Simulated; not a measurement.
# O, a composed functional: a self-consistent calculation at fixed positions

Program: an electronic-structure code (development build), plane waves with its own PAW datasets. The system is an isolated atom, molecule or cluster in a periodic box.

## Input

Lengths are in Å, energies in eV and positions fractional. Keys for the starting density, mixing and convergence are left out.

```yaml
crystal:
  lattice:
    - [8.013798, 0.0, 0.0]
    - [0.0, 8.011484, 0.0]
    - [0.0, 0.0, 8.305748]
  atoms:
    - { symbol: O, position: [0.5, 0.5, 0.5], spin: 2.0 }
kpoints:
  mp_grid: { grid: [1, 1, 1], shift: [0.0, 0.0, 0.0] }
magnetization:
  spin_polarized: true
scf:
  occupations: { method: methfessel_paxton, width: 0.0245 }
hamiltonian:
  pseudopotentials: { kind: paw }
  xc: { exchange: r2scan, correlation: pbe }
basis:
  ecutwfc: 500
```

## Result

- Free energy: -563.0918 eV per cell, -563.0918 eV per atom (its zero depends on the PAW datasets)
- Energy extrapolated to zero smearing: -563.0918 eV per cell
- Valence electrons: 6
- k-points at the start of the run: 1 (the crystal's symmetry wasn't imposed)
- Spin: collinear
- Total spin moment of the cell: about 2.0 μB

Electrons near each atom are the smooth valence density's integral over a sphere (radii in Å: O 0.95). The spheres may overlap, only waves up to 11 Å⁻¹ are summed, and the values aren't ionic charges. The spin moments are the program's own, from other spheres that don't overlap.

| Atom | Electrons | Spin moment, μB |
|---|---|---|
| O 1 | 5.05 | 2.00 |

Long-wave Fourier components of the smooth valence density, as its integral over the cell times exp(-iG·r), in electrons:

| h k l | d, Å | Re | Im |
|---|---|---|---|
| 0 0 1 | 8.306 | -5.71 | 0.00 |
| 1 0 0 | 8.014 | -5.69 | 0.00 |
| 0 1 0 | 8.011 | -5.69 | 0.00 |
| 1 0 1 | 5.767 | 5.47 | 0.00 |
| 1 0 -1 | 5.767 | 5.37 | 0.00 |
| 0 1 1 | 5.766 | 5.47 | 0.00 |
| 0 1 -1 | 5.766 | 5.38 | 0.00 |
| 1 1 0 | 5.666 | 5.36 | 0.00 |
| 1 -1 0 | 5.666 | 5.45 | 0.00 |
| 1 1 1 | 4.681 | -5.20 | 0.00 |
| 1 1 -1 | 4.681 | -5.03 | 0.00 |
| 1 -1 1 | 4.681 | -5.20 | 0.00 |
| 1 -1 -1 | 4.681 | -5.19 | 0.00 |
| 0 0 2 | 4.153 | 4.95 | 0.00 |

This state isn't known to be the ground state.
